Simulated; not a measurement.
# Bi2O4ClEu, PBE: a self-consistent calculation at fixed positions

Program: an electronic-structure code (development build), plane waves with its own PAW datasets. The cell is strained, with displaced atoms. It was generated, and needn't be a real material.

## Input

Lengths are in Å, energies in eV and positions fractional. Keys for the starting density, mixing and convergence are left out.

```yaml
crystal:
  lattice:
    - [3.858921, -0.117092, 0.010618]
    - [-0.117092, 3.934715, 0.077131]
    - [0.024441, 0.177544, 9.114726]
  atoms:
    - { symbol: Bi, position: [0.410378, 0.529868, 0.716238] }
    - { symbol: Bi, position: [0.40215, 0.542413, 0.281354] }
    - { symbol: O, position: [0.47893, 0.032796, 0.845694] }
    - { symbol: O, position: [0.018653, 0.523567, 0.827856] }
    - { symbol: O, position: [0.505138, 0.944741, 0.134941] }
    - { symbol: O, position: [0.031008, 0.57164, 0.167426] }
    - { symbol: Cl, position: [0.008771, 0.020317, 0.514631] }
    - { symbol: Eu, position: [0.973788, 0.996715, 0.001954], spin: 7.0 }
kpoints:
  mp_grid: { grid: [5, 5, 2], shift: [0.5, 0.0, 0.0] }
magnetization:
  spin_polarized: true
  magnetic_field: -2.14
scf:
  occupations: { method: gaussian, width: 0.1296 }
hamiltonian:
  pseudopotentials: { kind: paw }
  xc: pbe
basis:
  ecutwfc: 420
```

## Result

- Free energy: -36909.7126 eV per cell, -4613.7141 eV per atom (its zero depends on the PAW datasets)
- Energy extrapolated to zero smearing: -36909.6983 eV per cell
- Valence electrons: 78
- k-points at the start of the run: 26
- Spin: collinear
- Total spin moment of the cell: about -6.0 μB

Electrons near each atom are the smooth valence density's integral over a sphere (radii in Å: Bi 1.40, O 0.95, Cl 1.28, Eu 1.40). The spheres may overlap, only waves up to 11 Å⁻¹ are summed, and the values aren't ionic charges. The spin moments are the program's own, from other spheres that don't overlap.

| Atom | Electrons | Spin moment, μB |
|---|---|---|
| Bi 1 | 13.13 | 0.00 |
| Bi 2 | 13.31 | 0.00 |
| O 3 | 5.65 | 0.10 |
| O 4 | 5.84 | 0.02 |
| O 5 | 5.74 | 0.07 |
| O 6 | 5.91 | 0.02 |
| Cl 7 | 6.19 | 0.00 |
| Eu 8 | 14.86 | -5.91 |

Long-wave Fourier components of the smooth valence density, as the integral over the cell of the density times exp(-iG·r), in electrons:

| h k l | d, Å | Re | Im |
|---|---|---|---|
| 0 0 1 | 9.109 | 16.4 | 0.95 |
| 0 0 2 | 4.555 | -10.3 | -2.05 |
| 0 1 0 | 3.927 | -2.53 | 7.75 |
| 1 0 0 | 3.854 | -0.19 | -11.1 |
| 0 1 1 | 3.659 | 16.1 | 2.14 |
| 1 0 1 | 3.558 | 8.49 | 2.86 |
| 0 1 -1 | 3.556 | 7.80 | 1.72 |
| 1 0 -1 | 3.540 | 8.45 | 3.20 |
| 0 0 3 | 3.036 | -1.89 | -1.11 |
| 0 1 2 | 3.034 | 33.3 | -5.66 |
| 1 0 2 | 2.952 | 22.3 | 9.62 |
| 1 0 -2 | 2.932 | 21.3 | 10.2 |
| 0 1 -2 | 2.918 | 25.4 | -3.67 |
| 1 -1 0 | 2.837 | 5.67 | 11.1 |

This state isn't known to be the ground state.
